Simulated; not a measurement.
# Ba2CaOsO6, PBE: a self-consistent calculation at fixed positions

Program: an electronic-structure code (development build), plane waves with its own PAW datasets. The cell matches entry 1529019 of the Crystallography Open Database, at 1.050 times its volume per atom.

## Input

Lengths are in Å, energies in eV and positions fractional. Keys for the starting density, mixing and convergence are left out.

```yaml
crystal:
  lattice:
    - [0.0, 4.247701, 4.247701]
    - [4.247701, 0.0, 4.247701]
    - [4.247701, 4.247701, 0.0]
  atoms:
    - { symbol: Ba, position: [0.25, 0.25, 0.25] }
    - { symbol: Ba, position: [0.75, 0.75, 0.75] }
    - { symbol: Ca, position: [0.5, 0.5, 0.5] }
    - { symbol: Os, position: [0.0, 0.0, 0.0] }
    - { symbol: O, position: [0.767, 0.233, 0.233] }
    - { symbol: O, position: [0.233, 0.767, 0.233] }
    - { symbol: O, position: [0.233, 0.767, 0.767] }
    - { symbol: O, position: [0.767, 0.233, 0.767] }
    - { symbol: O, position: [0.233, 0.233, 0.767] }
    - { symbol: O, position: [0.767, 0.767, 0.233] }
kpoints:
  mp_grid: { grid: [4, 4, 4], shift: [0.0, 0.0, 0.0] }
magnetization:
  spin_polarized: false
scf:
  occupations: { method: fermi_dirac, width: 0.0213 }
  lower_state_search: "off"
hamiltonian:
  pseudopotentials: { kind: paw }
  xc: pbe
basis:
  ecutwfc: 420
```

## Result

- Free energy: -28512.9291 eV per cell, -2851.2929 eV per atom (its zero depends on the PAW datasets)
- Energy extrapolated to zero smearing: -28512.9191 eV per cell
- Valence electrons: 82
- k-points at the start of the run: 8
- Spin: not polarised

Electrons near each atom are the smooth valence density's integral over a sphere (radii in Å: Ba 1.40, Ca 1.40, Os 1.40, O 0.95). The spheres may overlap, only waves up to 11 Å⁻¹ are summed, and the values aren't ionic charges.

| Atom | Electrons |
|---|---|
| Ba 1 | 7.33 |
| Ba 2 | 7.33 |
| Ca 3 | 8.81 |
| Os 4 | 15.33 |
| O 5 | 5.65 |
| O 6 | 5.65 |
| O 7 | 5.65 |
| O 8 | 5.65 |
| O 9 | 5.65 |
| O 10 | 5.65 |

Long-wave Fourier components of the smooth valence density, as its integral over the cell times exp(-iG·r), in electrons:

| h k l | d, Å | Re | Im |
|---|---|---|---|
| 0 0 1 | 4.905 | 8.17 | 0.00 |
| 0 1 0 | 4.905 | 8.17 | 0.00 |
| 1 0 0 | 4.905 | 8.17 | 0.00 |
| 1 1 1 | 4.905 | 8.17 | 0.00 |
| 0 1 1 | 4.248 | 18.4 | 0.00 |
| 1 0 1 | 4.248 | 18.4 | 0.00 |
| 1 1 0 | 4.248 | 18.4 | 0.00 |
| 1 2 1 | 3.004 | 12.7 | 0.00 |
| 2 1 1 | 3.004 | 12.7 | 0.00 |
| 0 1 -1 | 3.004 | 12.7 | 0.00 |
| 1 0 -1 | 3.004 | 12.7 | 0.00 |
| 1 1 2 | 3.004 | 12.7 | 0.00 |
| 1 -1 0 | 3.004 | 12.7 | 0.00 |
| 0 1 2 | 2.562 | 1.66 | 0.00 |

This state isn't known to be the ground state.
